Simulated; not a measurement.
# NBCOH4, a composed functional: a self-consistent calculation at fixed positions

Program: an electronic-structure code (development build), plane waves with its own PAW datasets. The system is an isolated atom, molecule or cluster in a periodic box.

## Input

Lengths are in Å, energies in eV and positions fractional. Keys for the starting density, mixing and convergence are left out.

```yaml
crystal:
  lattice:
    - [14.884624, 0.0, 0.0]
    - [0.0, 15.111118, 0.0]
    - [0.0, 0.0, 14.903886]
  atoms:
    - { symbol: "N", position: [0.546926068, 0.434323464, 0.456865743] }
    - { symbol: B, position: [0.465847445, 0.461757607, 0.517432612] }
    - { symbol: C, position: [0.441058257, 0.558326771, 0.526676649] }
    - { symbol: O, position: [0.401531643, 0.604486742, 0.473395148] }
    - { symbol: H, position: [0.598468357, 0.461108704, 0.494359519] }
    - { symbol: H, position: [0.552726726, 0.459695488, 0.401012691] }
    - { symbol: H, position: [0.418512803, 0.395513258, 0.528668927] }
    - { symbol: H, position: [0.454392367, 0.584454807, 0.598987309] }
kpoints:
  mp_grid: { grid: [1, 1, 1], shift: [0.0, 0.0, 0.0] }
magnetization:
  spin_polarized: false
scf:
  occupations: { method: fermi_dirac }
  lower_state_search: "off"
hamiltonian:
  pseudopotentials: { kind: paw }
  xc: { exchange: b88, correlation: none }
basis:
  ecutwfc: 420
```

## Result

- Free energy: -1397.5567 eV per cell, -174.6946 eV per atom (its zero depends on the PAW datasets)
- Energy extrapolated to zero smearing: -1397.5567 eV per cell
- Valence electrons: 22
- k-points at the start of the run: 1
- Spin: not polarised

Electrons near each atom are the smooth valence density's integral over a sphere (radii in Å: N 1.02, B 1.15, C 1.06, O 0.95, H 0.66). The spheres may overlap, only waves up to 11 Å⁻¹ are summed, and the values aren't ionic charges.

| Atom | Electrons |
|---|---|
| N 1 | 5.43 |
| B 2 | 3.45 |
| C 3 | 5.04 |
| O 4 | 5.89 |
| H 5 | 0.94 |
| H 6 | 1.15 |
| H 7 | 0.76 |
| H 8 | 0.82 |

Long-wave Fourier components of the smooth valence density, as its integral over the cell times exp(-iG·r), in electrons:

| h k l | d, Å | Re | Im |
|---|---|---|---|
| 0 1 0 | 15.111 | -19.1 | 1.79 |
| 0 0 1 | 14.904 | -20.9 | -1.31 |
| 1 0 0 | 14.885 | -19.5 | -4.02 |
| 0 1 1 | 10.611 | 17.7 | -0.63 |
| 0 1 -1 | 10.611 | 18.5 | -2.83 |
| 1 1 0 | 10.604 | 20.1 | 1.91 |
| 1 -1 0 | 10.604 | 13.8 | 4.32 |
| 1 0 1 | 10.532 | 19.0 | 5.01 |
| 1 0 -1 | 10.532 | 17.9 | 2.80 |
| 1 1 1 | 8.640 | -19.1 | -3.30 |
| 1 1 -1 | 8.640 | -19.0 | -0.44 |
| 1 -1 1 | 8.640 | -14.0 | -4.64 |
| 1 -1 -1 | 8.640 | -12.0 | -3.75 |
| 0 2 0 | 7.556 | 11.6 | -2.35 |

This state isn't known to be the ground state.
